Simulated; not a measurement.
# H2O2Na2, PBE: a self-consistent calculation at fixed positions

Program: an electronic-structure code (development build), plane waves with its own PAW datasets. The cell is a crystal's, with a point defect. It was generated, and needn't be a real material.

## Input

Lengths are in Å, energies in eV and positions fractional. Keys for the starting density, mixing and convergence are left out.

```yaml
crystal:
  lattice:
    - [3.383588, -0.042961, -0.00594]
    - [-0.042886, 3.323685, 0.023271]
    - [1.345482, 0.021542, 5.627054]
  atoms:
    - { symbol: H, position: [0.93266, 0.254247, 0.227901] }
    - { symbol: O, position: [0.062191, 0.752541, 0.775509] }
    - { symbol: Na, position: [0.492801, 0.24948, 0.828392] }
    - { symbol: Na, position: [0.510867, 0.748151, 0.170813] }
    - { symbol: H, position: [0.672192, 0.249059, 0.387943] }
    - { symbol: O, position: [0.324169, 0.750187, 0.61204] }
kpoints:
  mp_grid: { grid: [6, 5, 3], shift: [0.5, 0.5, 0.0] }
magnetization:
  spin_polarized: false
scf:
  occupations: { method: fermi_dirac }
  lower_state_search: "off"
hamiltonian:
  pseudopotentials: { kind: paw }
  xc: pbe
basis:
  ecutwfc: 420
```

## Result

- Free energy: -4133.4650 eV per cell, -688.9108 eV per atom (its zero depends on the PAW datasets)
- Energy extrapolated to zero smearing: -4133.4454 eV per cell
- Valence electrons: 32
- k-points at the start of the run: 45
- Spin: not polarised

Electrons near each atom are the smooth valence density's integral over a sphere (radii in Å: H 0.66, O 0.95, Na 1.40). The spheres may overlap, only waves up to 11 Å⁻¹ are summed, and the values aren't ionic charges.

| Atom | Electrons |
|---|---|
| H 1 | 0.62 |
| O 2 | 6.40 |
| Na 3 | 8.57 |
| Na 4 | 8.35 |
| H 5 | 0.57 |
| O 6 | 6.39 |

Long-wave Fourier components of the smooth valence density, as its integral over the cell times exp(-iG·r), in electrons:

| h k l | d, Å | Re | Im |
|---|---|---|---|
| 0 0 1 | 5.629 | 3.66 | 7.60 |
| 0 1 0 | 3.323 | 0.01 | 7.85 |
| 1 0 0 | 3.291 | -11.2 | -4.77 |
| 1 0 1 | 3.179 | 1.85 | 4.77 |
| 0 1 1 | 2.879 | 3.47 | -1.98 |
| 0 1 -1 | 2.844 | -3.53 | -2.31 |
| 0 0 2 | 2.814 | -10.8 | -2.24 |
| 1 0 -1 | 2.592 | -8.15 | 0.10 |
| 1 0 2 | 2.435 | 0.09 | 2.87 |
| 1 -1 0 | 2.372 | -4.43 | -1.46 |
| 1 -1 1 | 2.320 | 15.6 | -4.41 |
| 1 1 0 | 2.306 | 4.46 | 1.35 |
| 1 1 1 | 2.275 | -15.3 | 4.28 |
| 0 1 2 | 2.162 | 11.8 | -1.90 |

This state isn't known to be the ground state.
